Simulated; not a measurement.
# Be2S2Ho2, PBE: a self-consistent calculation at fixed positions

Program: an electronic-structure code (development build), plane waves with its own PAW datasets. The cell is disordered. It was generated, and needn't be a real material.

## Input

Lengths are in Å, energies in eV and positions fractional. Keys for the starting density, mixing and convergence are left out.

```yaml
crystal:
  lattice:
    - [4.644117, 1.071197, -0.013549]
    - [-0.146046, 5.612391, 0.194419]
    - [0.641501, 0.455095, 4.006312]
  atoms:
    - { symbol: Be, position: [0.834671, 0.672693, 0.868732] }
    - { symbol: Be, position: [0.08296, 0.938712, 0.716143] }
    - { symbol: S, position: [0.439176, 0.771224, 0.379263] }
    - { symbol: S, position: [0.405257, 0.604774, 0.933305] }
    - { symbol: Ho, position: [0.020154, 0.38498, 0.387131] }
    - { symbol: Ho, position: [0.518695, 0.119935, 0.844214] }
kpoints:
  mp_grid: { grid: [4, 4, 5], shift: [0.0, 0.0, 0.0] }
magnetization:
  spin_polarized: false
scf:
  occupations: { method: fermi_dirac }
  lower_state_search: "off"
hamiltonian:
  pseudopotentials: { kind: paw }
  xc: pbe
basis:
  ecutwfc: 420
```

## Result

- Free energy: -24622.0948 eV per cell, -4103.6825 eV per atom (its zero depends on the PAW datasets)
- Energy extrapolated to zero smearing: -24621.4823 eV per cell
- Valence electrons: 58
- k-points at the start of the run: 42
- Spin: not polarised

Electrons near each atom are the smooth valence density's integral over a sphere (radii in Å: Be 1.31, S 1.32, Ho 1.40). The spheres may overlap, only waves up to 11 Å⁻¹ are summed, and the values aren't ionic charges.

| Atom | Electrons |
|---|---|
| Be 1 | 2.10 |
| Be 2 | 2.15 |
| S 3 | 5.58 |
| S 4 | 5.66 |
| Ho 5 | 19.10 |
| Ho 6 | 19.15 |

Long-wave Fourier components of the smooth valence density, as its integral over the cell times exp(-iG·r), in electrons:

| h k l | d, Å | Re | Im |
|---|---|---|---|
| 0 1 0 | 5.472 | -2.69 | -14.9 |
| 1 0 0 | 4.617 | -5.60 | -3.62 |
| 0 0 1 | 3.995 | -1.97 | 3.69 |
| 1 1 0 | 3.888 | -18.7 | -0.58 |
| 0 1 1 | 3.410 | 14.0 | 16.9 |
| 1 0 1 | 3.277 | -21.7 | -17.1 |
| 1 -1 0 | 3.253 | -20.6 | 6.52 |
| 1 1 1 | 3.127 | -10.5 | 14.6 |
| 0 1 -1 | 3.070 | 8.39 | -13.0 |
| 1 0 -1 | 2.817 | -14.6 | 19.6 |
| 0 2 0 | 2.736 | 1.03 | -1.50 |
| 1 -1 1 | 2.575 | 14.7 | -12.2 |
| 1 2 0 | 2.563 | 4.43 | 25.0 |
| 1 1 -1 | 2.537 | 17.4 | 10.9 |

This state isn't known to be the ground state.
